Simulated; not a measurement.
# Ba2MnTaO2, B3LYP: a self-consistent calculation at fixed positions

Program: an electronic-structure code (development build), plane waves with its own PAW datasets. The cell is a known structure type with other elements put in, at an estimated volume. It was generated, and needn't be a real material.

## Input

Lengths are in Å, energies in eV and positions fractional. Keys for the starting density, mixing and convergence are left out.

```yaml
crystal:
  lattice:
    - [4.11527763, 0.0, 0.0]
    - [-2.05763832, 3.56394028, 0.0]
    - [-2.05763832, 1.18798043, 9.42607192]
  atoms:
    - { symbol: Ba, position: [0.7475, 0.2525, 0.2425] }
    - { symbol: Ba, position: [0.2525, 0.7475, 0.7575] }
    - { symbol: Mn, position: [0.5, 0.5, 0.5], spin: 4.5 }
    - { symbol: Ta, position: [0.0, 0.0, 0.0] }
    - { symbol: O, position: [0.439, 0.561, 0.317] }
    - { symbol: O, position: [0.561, 0.439, 0.683] }
kpoints:
  mp_grid: { grid: [3, 3, 1], shift: [0, 0, 0] }
magnetization:
  spin_polarized: true
scf:
  occupations: { method: fermi_dirac, width: 0.0225 }
hamiltonian:
  pseudopotentials: { kind: paw }
  xc: b3lyp
basis:
  ecutwfc: 420
```

## Result

The hybrid ran on the mesh above. Its free energy and density were then corrected to a 5×5×2 mesh, by adding the change that a BLYP run showed between the two meshes.

- Free energy: -26917.0318 eV per cell, -4486.1720 eV per atom (its zero depends on the PAW datasets)
- Valence electrons: 60
- k-points at the start of the run: 4
- Spin: collinear
- Total spin moment of the cell: about 0.0 μB

Electrons near each atom are the smooth valence density's integral over a sphere (radii in Å: Ba 1.40, Mn 1.40, Ta 1.40, O 0.95). The spheres may overlap, only waves up to 11 Å⁻¹ are summed, and the values aren't ionic charges. The spin moments are the program's own, from other spheres that don't overlap.

| Atom | Electrons | Spin moment, μB |
|---|---|---|
| Ba 1 | 7.53 | -0.06 |
| Ba 2 | 7.53 | -0.06 |
| Mn 3 | 15.44 | 3.10 |
| Ta 4 | 11.04 | -2.56 |
| O 5 | 5.84 | 0.03 |
| O 6 | 5.84 | 0.03 |

Long-wave Fourier components of the smooth valence density, as its integral over the cell times exp(-iG·r), in electrons:

| h k l | d, Å | Re | Im |
|---|---|---|---|
| 0 0 1 | 9.426 | -6.25 | 0.00 |
| 0 0 2 | 4.713 | 2.60 | 0.00 |
| 0 1 0 | 3.536 | -13.0 | 0.00 |
| 1 0 0 | 3.536 | -13.0 | 0.00 |
| 1 -1 -1 | 3.536 | -13.0 | 0.00 |
| 0 1 1 | 3.456 | 17.1 | 0.00 |
| 1 0 -1 | 3.456 | 17.1 | 0.00 |
| 1 -1 0 | 3.456 | 17.1 | 0.00 |
| 1 0 1 | 3.182 | 25.7 | 0.00 |
| 0 1 -1 | 3.182 | 25.7 | 0.00 |
| 1 -1 -2 | 3.182 | 25.7 | 0.00 |
| 0 0 3 | 3.142 | 4.27 | 0.00 |
| 0 1 2 | 3.015 | -1.12 | 0.00 |
| 1 0 -2 | 3.015 | -1.12 | 0.00 |

This state isn't known to be the ground state.
